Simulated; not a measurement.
# O6F2Nb4B2, a composed functional: a self-consistent calculation at fixed positions

Program: an electronic-structure code (development build), plane waves with its own PAW datasets. The cell is a known structure type with other elements put in, at an estimated volume. It was generated, and needn't be a real material.

## Input

Lengths are in Å, energies in eV and positions fractional. Keys for the starting density, mixing and convergence are left out.

```yaml
crystal:
  lattice:
    - [4.25013, 2.454316, 0.0]
    - [4.25013, -2.454316, 0.0]
    - [2.825255, 0.0, -9.195076]
  atoms:
    - { symbol: O, position: [0.0608, 0.9392, 0.25] }
    - { symbol: O, position: [0.9392, 0.0608, 0.75] }
    - { symbol: F, position: [0.5, 0.0, 0.0] }
    - { symbol: F, position: [0.0, 0.5, 0.5] }
    - { symbol: Nb, position: [0.4378, 0.9356, 0.1814] }
    - { symbol: Nb, position: [0.0644, 0.5622, 0.3186] }
    - { symbol: Nb, position: [0.5622, 0.0644, 0.8186] }
    - { symbol: Nb, position: [0.9356, 0.4378, 0.6814] }
    - { symbol: B, position: [0.7503, 0.2497, 0.25] }
    - { symbol: B, position: [0.2497, 0.7503, 0.75] }
    - { symbol: O, position: [0.5602, 0.7486, 0.7522] }
    - { symbol: O, position: [0.2514, 0.4398, 0.7478] }
    - { symbol: O, position: [0.4398, 0.2514, 0.2478] }
    - { symbol: O, position: [0.7486, 0.5602, 0.2522] }
kpoints:
  mp_grid: { grid: [4, 4, 2], shift: [0.5, 0.5, 0.0] }
magnetization:
  spin_polarized: false
scf:
  occupations: { method: gaussian, width: 0.0112 }
  lower_state_search: "off"
hamiltonian:
  pseudopotentials: { kind: paw }
  xc: { exchange: pbe, correlation: lyp }
basis:
  ecutwfc: 420
```

## Result

- Free energy: -23518.8518 eV per cell, -1679.9180 eV per atom (its zero depends on the PAW datasets)
- Energy extrapolated to zero smearing: -23518.8511 eV per cell
- Valence electrons: 108
- k-points at the start of the run: 12
- Spin: not polarised

Electrons near each atom are the smooth valence density's integral over a sphere (radii in Å: O 0.95, F 0.96, Nb 1.40, B 1.15). The spheres may overlap, only waves up to 11 Å⁻¹ are summed, and the values aren't ionic charges.

| Atom | Electrons |
|---|---|
| O 1 | 6.12 |
| O 2 | 6.12 |
| F 3 | 7.22 |
| F 4 | 7.22 |
| Nb 5 | 13.77 |
| Nb 6 | 13.77 |
| Nb 7 | 13.77 |
| Nb 8 | 13.77 |
| B 9 | 3.89 |
| B 10 | 3.89 |
| O 11 | 6.08 |
| O 12 | 6.08 |
| O 13 | 6.08 |
| O 14 | 6.08 |

Long-wave Fourier components of the smooth valence density, as its integral over the cell times exp(-iG·r), in electrons:

| h k l | d, Å | Re | Im |
|---|---|---|---|
| 0 0 2 | 4.598 | -48.2 | 0.00 |
| 0 1 0 | 4.202 | -0.23 | 0.00 |
| 1 0 0 | 4.202 | -0.23 | 0.00 |
| 1 1 0 | 4.063 | -30.2 | 0.00 |
| 0 1 1 | 4.062 | 31.8 | 0.00 |
| 1 0 1 | 4.062 | -31.8 | 0.00 |
| 0 1 -1 | 3.619 | 18.3 | 0.00 |
| 1 0 -1 | 3.619 | -18.3 | 0.00 |
| 1 1 2 | 3.617 | -19.7 | 0.00 |
| 0 1 2 | 3.366 | -0.08 | 0.00 |
| 1 0 2 | 3.366 | -0.08 | 0.00 |
| 0 1 -2 | 2.891 | 0.36 | 0.00 |
| 1 0 -2 | 2.891 | 0.36 | 0.00 |
| 1 1 -2 | 2.679 | 9.88 | 0.00 |

This state isn't known to be the ground state.
